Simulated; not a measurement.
# Ba3MgNb2O9, PBE: a self-consistent calculation at fixed positions

Program: an electronic-structure code (development build), plane waves with its own PAW datasets. The cell is disordered. It was generated, and needn't be a real material.

## Input

Lengths are in Å, energies in eV and positions fractional. Keys for the starting density, mixing and convergence are left out.

```yaml
crystal:
  lattice:
    - [4.871831, -4.066371, 0.282629]
    - [1.538644, 5.56393, 0.160556]
    - [0.335222, -0.222206, 6.215811]
  atoms:
    - { symbol: Ba, position: [0.020208, 0.188735, 0.306331] }
    - { symbol: Ba, position: [0.418984, 0.79861, 0.211874] }
    - { symbol: Ba, position: [0.8296, 0.472106, 0.679453] }
    - { symbol: Mg, position: [0.328259, 0.972074, 0.807258] }
    - { symbol: Nb, position: [0.53434, 0.358827, 0.312898], spin: 1.0 }
    - { symbol: Nb, position: [0.70559, 0.90089, 0.716511], spin: 1.0 }
    - { symbol: O, position: [0.909151, 0.556809, 0.223458] }
    - { symbol: O, position: [0.260698, 0.449568, 0.957808] }
    - { symbol: O, position: [0.379591, 0.260688, 0.011028] }
    - { symbol: O, position: [0.56958, 0.079357, 0.509919] }
    - { symbol: O, position: [0.042698, 0.782769, 0.375107] }
    - { symbol: O, position: [0.150425, 0.97944, 0.566303] }
    - { symbol: O, position: [0.632394, 0.219663, 0.01595] }
    - { symbol: O, position: [0.986957, 0.375233, 0.976228] }
    - { symbol: O, position: [0.802217, 0.07707, 0.00427] }
kpoints:
  mp_grid: { grid: [3, 4, 3], shift: [0.0, 0.0, 0.5] }
magnetization:
  spin_polarized: true
scf:
  occupations: { method: cold, width: 0.0183 }
hamiltonian:
  pseudopotentials: { kind: paw }
  xc: pbe
basis:
  ecutwfc: 420
```

## Result

- Free energy: -33962.9526 eV per cell, -2264.1968 eV per atom (its zero depends on the PAW datasets)
- Energy extrapolated to zero smearing: -33962.9527 eV per cell
- Valence electrons: 120
- k-points at the start of the run: 19
- Spin: collinear
- Total spin moment of the cell: about -0.9 μB

Electrons near each atom are the smooth valence density's integral over a sphere (radii in Å: Ba 1.40, Mg 1.40, Nb 1.40, O 0.95). The spheres may overlap, only waves up to 11 Å⁻¹ are summed, and the values aren't ionic charges. The spin moments are the program's own, from other spheres that don't overlap.

| Atom | Electrons | Spin moment, μB |
|---|---|---|
| Ba 1 | 7.73 | 0.00 |
| Ba 2 | 7.69 | 0.02 |
| Ba 3 | 7.71 | -0.04 |
| Mg 4 | 9.46 | -0.02 |
| Nb 5 | 11.48 | 0.48 |
| Nb 6 | 11.53 | -0.94 |
| O 7 | 5.62 | 0.01 |
| O 8 | 5.59 | 0.04 |
| O 9 | 5.68 | 0.02 |
| O 10 | 5.75 | -0.02 |
| O 11 | 5.68 | -0.01 |
| O 12 | 5.66 | -0.03 |
| O 13 | 5.73 | -0.02 |
| O 14 | 5.65 | 0.17 |
| O 15 | 5.74 | 0.15 |

Long-wave Fourier components of the smooth valence density, as its integral over the cell times exp(-iG·r), in electrons:

| h k l | d, Å | Re | Im |
|---|---|---|---|
| 0 0 1 | 6.182 | 6.31 | -4.25 |
| 1 0 0 | 5.747 | -5.76 | 6.45 |
| 0 1 0 | 5.255 | 11.0 | -14.8 |
| 1 -1 0 | 5.061 | -13.0 | -8.46 |
| 1 0 1 | 4.492 | -6.98 | -5.62 |
| 0 1 1 | 4.123 | -14.8 | 2.28 |
| 1 -1 1 | 4.021 | -10.9 | 11.2 |
| 1 0 -1 | 3.973 | -0.77 | -1.91 |
| 0 1 -1 | 3.895 | -2.27 | -28.8 |
| 1 -1 -1 | 3.819 | 0.76 | 16.7 |
| 1 1 0 | 3.263 | -4.76 | 5.23 |
| 2 -1 0 | 3.124 | -8.00 | -2.11 |
| 0 0 2 | 3.091 | -0.66 | 5.51 |
| 1 1 1 | 3.020 | 0.86 | -7.54 |

This state isn't known to be the ground state.
